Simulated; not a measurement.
# Zn2Al2Sr2, HSE06: a self-consistent calculation at fixed positions

Program: an electronic-structure code (development build), plane waves with its own PAW datasets. The cell is a known structure type with other elements put in, then strained and with its atoms displaced. It was generated, and needn't be a real material.

## Input

Lengths are in Å, energies in eV and positions fractional. Keys for the starting density, mixing and convergence are left out.

```yaml
crystal:
  lattice:
    - [4.33066, 0.005827, 0.016532]
    - [-2.160283, 3.738937, -0.03829]
    - [0.033478, -0.070203, 8.823272]
  atoms:
    - { symbol: Zn, position: [0.257708, 0.631448, 0.780877] }
    - { symbol: Zn, position: [0.680978, 0.308081, 0.239938] }
    - { symbol: Al, position: [0.313147, 0.691311, 0.258469] }
    - { symbol: Al, position: [0.713144, 0.371317, 0.745911] }
    - { symbol: Sr, position: [0.051752, 0.985876, 0.009344] }
    - { symbol: Sr, position: [0.032069, 0.972834, 0.500197] }
kpoints:
  mp_grid: { grid: [3, 3, 1], shift: [0, 0, 0] }
magnetization:
  spin_polarized: false
scf:
  occupations: { method: fermi_dirac }
hamiltonian:
  pseudopotentials: { kind: paw }
  xc: hse06
basis:
  ecutwfc: 420
```

## Result

The hybrid ran on the mesh above. Its free energy and density were then corrected to a 5×5×2 mesh, by adding the change that a PBE run showed between the two meshes.

- Free energy: -14806.3959 eV per cell, -2467.7327 eV per atom (its zero depends on the PAW datasets)
- Valence electrons: 50
- k-points at the start of the run: 5
- Spin: not polarised

Electrons near each atom are the smooth valence density's integral over a sphere (radii in Å: Zn 1.40, Al 1.40, Sr 1.40). The spheres may overlap, only waves up to 11 Å⁻¹ are summed, and the values aren't ionic charges.

| Atom | Electrons |
|---|---|
| Zn 1 | 11.48 |
| Zn 2 | 11.44 |
| Al 3 | 2.19 |
| Al 4 | 2.31 |
| Sr 5 | 8.10 |
| Sr 6 | 8.05 |

Long-wave Fourier components of the smooth valence density, as its integral over the cell times exp(-iG·r), in electrons:

| h k l | d, Å | Re | Im |
|---|---|---|---|
| 0 0 1 | 8.822 | 2.73 | -0.71 |
| 0 0 2 | 4.411 | -9.08 | 1.83 |
| 1 0 0 | 3.753 | 6.24 | -3.84 |
| 1 -1 0 | 3.744 | -3.87 | -4.65 |
| 0 1 0 | 3.741 | 0.63 | -0.14 |
| 0 1 -1 | 3.465 | 12.3 | 3.76 |
| 1 -1 1 | 3.464 | -13.4 | 0.58 |
| 1 0 -1 | 3.455 | -15.9 | -5.12 |
| 1 0 1 | 3.451 | 15.0 | 1.43 |
| 1 -1 -1 | 3.428 | 10.0 | 0.68 |
| 0 1 1 | 3.425 | -14.9 | -3.12 |
| 0 0 3 | 2.941 | -6.16 | 0.52 |
| 0 1 -2 | 2.876 | 20.4 | 5.34 |
| 1 -1 2 | 2.875 | 16.4 | -4.72 |

This state isn't known to be the ground state.
